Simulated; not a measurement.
# CsCrP2S7, PBE: a self-consistent calculation at fixed positions

Program: an electronic-structure code (development build), plane waves with its own PAW datasets. The cell is strained, with displaced atoms. It was generated, and needn't be a real material.

## Input

Lengths are in Å, energies in eV and positions fractional. Keys for the starting density, mixing and convergence are left out.

```yaml
crystal:
  lattice:
    - [4.202548, 4.745486, -0.148196]
    - [4.188331, -4.732698, -0.068486]
    - [1.038083, 0.057199, -6.817966]
  atoms:
    - { symbol: Cs, position: [0.867763, 0.068172, 0.023002] }
    - { symbol: Cr, position: [0.500896, 0.534751, 0.486566] }
    - { symbol: P, position: [0.979023, 0.687573, 0.5735] }
    - { symbol: P, position: [0.311482, 0.068965, 0.419709] }
    - { symbol: S, position: [0.662958, 0.61692, 0.756992] }
    - { symbol: S, position: [0.334241, 0.308779, 0.247989] }
    - { symbol: S, position: [0.862175, 0.515626, 0.332169] }
    - { symbol: S, position: [0.448934, 0.157981, 0.655193] }
    - { symbol: S, position: [0.173143, 0.549004, 0.736953] }
    - { symbol: S, position: [0.431013, 0.812899, 0.296992] }
    - { symbol: S, position: [0.010357, 0.005988, 0.466025] }
kpoints:
  mp_grid: { grid: [3, 3, 3], shift: [0.5, 0.0, 0.0] }
magnetization:
  spin_polarized: false
scf:
  occupations: { method: fermi_dirac }
  lower_state_search: "off"
hamiltonian:
  pseudopotentials: { kind: paw }
  xc: pbe
basis:
  ecutwfc: 420
```

## Result

- Free energy: -16877.0612 eV per cell, -1534.2783 eV per atom (its zero depends on the PAW datasets)
- Energy extrapolated to zero smearing: -16876.9308 eV per cell
- Valence electrons: 75
- k-points at the start of the run: 14
- Spin: not polarised

Electrons near each atom are the smooth valence density's integral over a sphere (radii in Å: Cs 1.40, Cr 1.40, P 1.39, S 1.32). The spheres may overlap, only waves up to 11 Å⁻¹ are summed, and the values aren't ionic charges.

| Atom | Electrons |
|---|---|
| Cs 1 | 6.69 |
| Cr 2 | 13.51 |
| P 3 | 5.30 |
| P 4 | 6.40 |
| S 5 | 5.34 |
| S 6 | 5.76 |
| S 7 | 5.28 |
| S 8 | 5.43 |
| S 9 | 5.45 |
| S 10 | 5.54 |
| S 11 | 5.85 |

Long-wave Fourier components of the smooth valence density, as its integral over the cell times exp(-iG·r), in electrons:

| h k l | d, Å | Re | Im |
|---|---|---|---|
| 0 0 1 | 6.788 | -24.8 | -3.31 |
| 1 0 0 | 6.229 | -9.58 | -2.62 |
| 0 1 0 | 6.227 | -9.76 | 2.79 |
| 1 0 1 | 4.958 | 8.86 | 8.13 |
| 0 1 1 | 4.895 | 8.15 | -9.78 |
| 1 -1 0 | 4.739 | 15.1 | -2.34 |
| 0 1 -1 | 4.333 | 13.7 | -1.12 |
| 1 0 -1 | 4.293 | 13.0 | 4.68 |
| 1 1 0 | 4.131 | 5.90 | -1.73 |
| 1 -1 1 | 3.916 | -8.31 | 7.70 |
| 1 -1 -1 | 3.856 | -10.6 | 10.2 |
| 1 1 1 | 3.842 | -10.7 | 3.52 |
| 0 0 2 | 3.394 | 3.86 | 3.18 |
| 1 1 -1 | 3.282 | 0.41 | 5.05 |

This state isn't known to be the ground state.
